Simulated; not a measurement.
# Sb2Cd2Br4S4N2Hf2, LDA: a self-consistent calculation at fixed positions

Program: an electronic-structure code (development build), plane waves with its own PAW datasets. The cell is a stack of two films. It was generated, and needn't be a real material.

## Input

Lengths are in Å, energies in eV and positions fractional. Keys for the starting density, mixing and convergence are left out.

```yaml
crystal:
  lattice:
    - [4.00598, -0.044699, 0.003628]
    - [0.101673, -9.083171, 0.124346]
    - [0.009663, -0.145589, 10.633727]
  atoms:
    - { symbol: Sb, position: [0.85903, 0.73319, 0.407602] }
    - { symbol: Sb, position: [0.355068, 0.116308, 0.314038] }
    - { symbol: Cd, position: [0.817632, 0.4202, 0.053603] }
    - { symbol: Cd, position: [0.870523, 0.923597, 0.063988] }
    - { symbol: Br, position: [0.870569, 0.370338, 0.489212] }
    - { symbol: Br, position: [0.347849, 0.504164, 0.220621] }
    - { symbol: S, position: [0.853752, 0.990648, 0.500838] }
    - { symbol: S, position: [0.322203, 0.878744, 0.228028] }
    - { symbol: S, position: [0.347886, 0.708652, 0.556373] }
    - { symbol: S, position: [0.85838, 0.168481, 0.148365] }
    - { symbol: Br, position: [0.860039, 0.353905, 0.723055] }
    - { symbol: Br, position: [0.387402, 0.660194, 0.871261] }
    - { symbol: "N", position: [0.864865, 0.962709, 0.730631] }
    - { symbol: "N", position: [0.337277, 0.061529, 0.881613] }
    - { symbol: Hf, position: [0.856882, 0.117306, 0.882594] }
    - { symbol: Hf, position: [0.34832, 0.906122, 0.727698] }
kpoints:
  mp_grid: { grid: [5, 2, 2], shift: [0.5, 0.5, 0.0] }
magnetization:
  spin_polarized: false
scf:
  occupations: { method: fermi_dirac }
  lower_state_search: "off"
hamiltonian:
  pseudopotentials: { kind: paw }
  xc: lda
basis:
  ecutwfc: 420
```

## Result

- Free energy: -74869.0014 eV per cell, -4679.3126 eV per atom (its zero depends on the PAW datasets)
- Energy extrapolated to zero smearing: -74868.9345 eV per cell
- Valence electrons: 184
- k-points at the start of the run: 10
- Spin: not polarised

Electrons near each atom are the smooth valence density's integral over a sphere (radii in Å: Sb 1.40, Cd 1.40, Br 1.40, S 1.32, N 1.02, Hf 1.40). The spheres may overlap, only waves up to 11 Å⁻¹ are summed, and the values aren't ionic charges.

| Atom | Electrons |
|---|---|
| Sb 1 | 12.94 |
| Sb 2 | 12.96 |
| Cd 3 | 18.62 |
| Cd 4 | 18.82 |
| Br 5 | 6.00 |
| Br 6 | 6.01 |
| S 7 | 5.13 |
| S 8 | 5.36 |
| S 9 | 5.33 |
| S 10 | 5.39 |
| Br 11 | 6.02 |
| Br 12 | 6.03 |
| N 13 | 4.94 |
| N 14 | 4.91 |
| Hf 15 | 24.37 |
| Hf 16 | 24.21 |

Long-wave Fourier components of the smooth valence density, as its integral over the cell times exp(-iG·r), in electrons:

| h k l | d, Å | Re | Im |
|---|---|---|---|
| 0 0 1 | 10.631 | 27.7 | 11.2 |
| 0 1 0 | 9.079 | 49.5 | 1.12 |
| 0 1 1 | 6.999 | 5.92 | 1.96 |
| 0 1 -1 | 6.812 | 13.2 | -45.0 |
| 0 0 2 | 5.315 | -3.99 | 10.0 |
| 0 1 2 | 4.643 | -12.7 | 11.4 |
| 0 2 0 | 4.540 | 25.3 | 14.8 |
| 0 1 -2 | 4.533 | -32.8 | -18.4 |
| 0 2 1 | 4.217 | 19.3 | 9.16 |
| 0 2 -1 | 4.134 | 31.0 | -4.11 |
| 1 0 0 | 4.005 | 19.5 | 23.8 |
| 1 0 1 | 3.750 | 23.2 | 21.6 |
| 1 0 -1 | 3.746 | 10.1 | 30.2 |
| 1 1 0 | 3.695 | 21.0 | -19.7 |

This state isn't known to be the ground state.
